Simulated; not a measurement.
# Th2Au4In2, PBE: a self-consistent calculation at fixed positions

Program: an electronic-structure code (development build), plane waves with its own PAW datasets. The cell is disordered. It was generated, and needn't be a real material.

## Input

Lengths are in Å, energies in eV and positions fractional. Keys for the starting density, mixing and convergence are left out.

```yaml
crystal:
  lattice:
    - [5.824856, 0.156795, -0.360269]
    - [-0.242887, 5.469325, -0.734174]
    - [0.214045, -0.933253, 5.712394]
  atoms:
    - { symbol: Th, position: [0.17082, 0.879319, 0.198524] }
    - { symbol: Th, position: [0.667476, 0.047173, 0.983256] }
    - { symbol: Au, position: [0.343148, 0.410271, 0.293003] }
    - { symbol: Au, position: [0.489561, 0.501013, 0.854276] }
    - { symbol: Au, position: [0.206519, 0.012735, 0.735886] }
    - { symbol: Au, position: [0.758885, 0.111252, 0.503401] }
    - { symbol: In, position: [0.050522, 0.464929, 0.73778] }
    - { symbol: In, position: [0.719393, 0.638656, 0.507836] }
kpoints:
  mp_grid: { grid: [3, 4, 3], shift: [0.5, 0.0, 0.0] }
magnetization:
  spin_polarized: false
scf:
  occupations: { method: fermi_dirac }
  lower_state_search: "off"
hamiltonian:
  pseudopotentials: { kind: paw }
  xc: pbe
basis:
  ecutwfc: 420
```

## Result

- Free energy: -90260.5227 eV per cell, -11282.5653 eV per atom (its zero depends on the PAW datasets)
- Energy extrapolated to zero smearing: -90260.4404 eV per cell
- Valence electrons: 126
- k-points at the start of the run: 19
- Spin: not polarised

Electrons near each atom are the smooth valence density's integral over a sphere (radii in Å: Th 1.40, Au 1.40, In 1.40). The spheres may overlap, only waves up to 11 Å⁻¹ are summed, and the values aren't ionic charges.

| Atom | Electrons |
|---|---|
| Th 1 | 8.65 |
| Th 2 | 8.67 |
| Au 3 | 17.99 |
| Au 4 | 18.01 |
| Au 5 | 17.98 |
| Au 6 | 18.08 |
| In 7 | 11.76 |
| In 8 | 11.73 |

Long-wave Fourier components of the smooth valence density, as its integral over the cell times exp(-iG·r), in electrons:

| h k l | d, Å | Re | Im |
|---|---|---|---|
| 1 0 0 | 5.835 | -12.1 | -7.09 |
| 0 0 1 | 5.536 | -12.8 | 18.1 |
| 0 1 0 | 5.282 | -5.03 | -11.1 |
| 0 1 -1 | 4.543 | -3.41 | 2.66 |
| 1 0 -1 | 4.083 | -8.28 | -21.9 |
| 1 0 1 | 3.953 | -9.07 | -9.96 |
| 1 -1 0 | 3.952 | 17.8 | 3.46 |
| 1 1 0 | 3.881 | 16.0 | 9.00 |
| 1 1 -1 | 3.604 | -17.5 | 0.15 |
| 1 -1 1 | 3.566 | 8.86 | -7.67 |
| 0 1 1 | 3.362 | -5.31 | 5.96 |
| 1 -1 -1 | 2.953 | -5.47 | -1.72 |
| 2 0 0 | 2.917 | -18.8 | -5.80 |
| 1 1 1 | 2.874 | 23.6 | -0.86 |

This state isn't known to be the ground state.
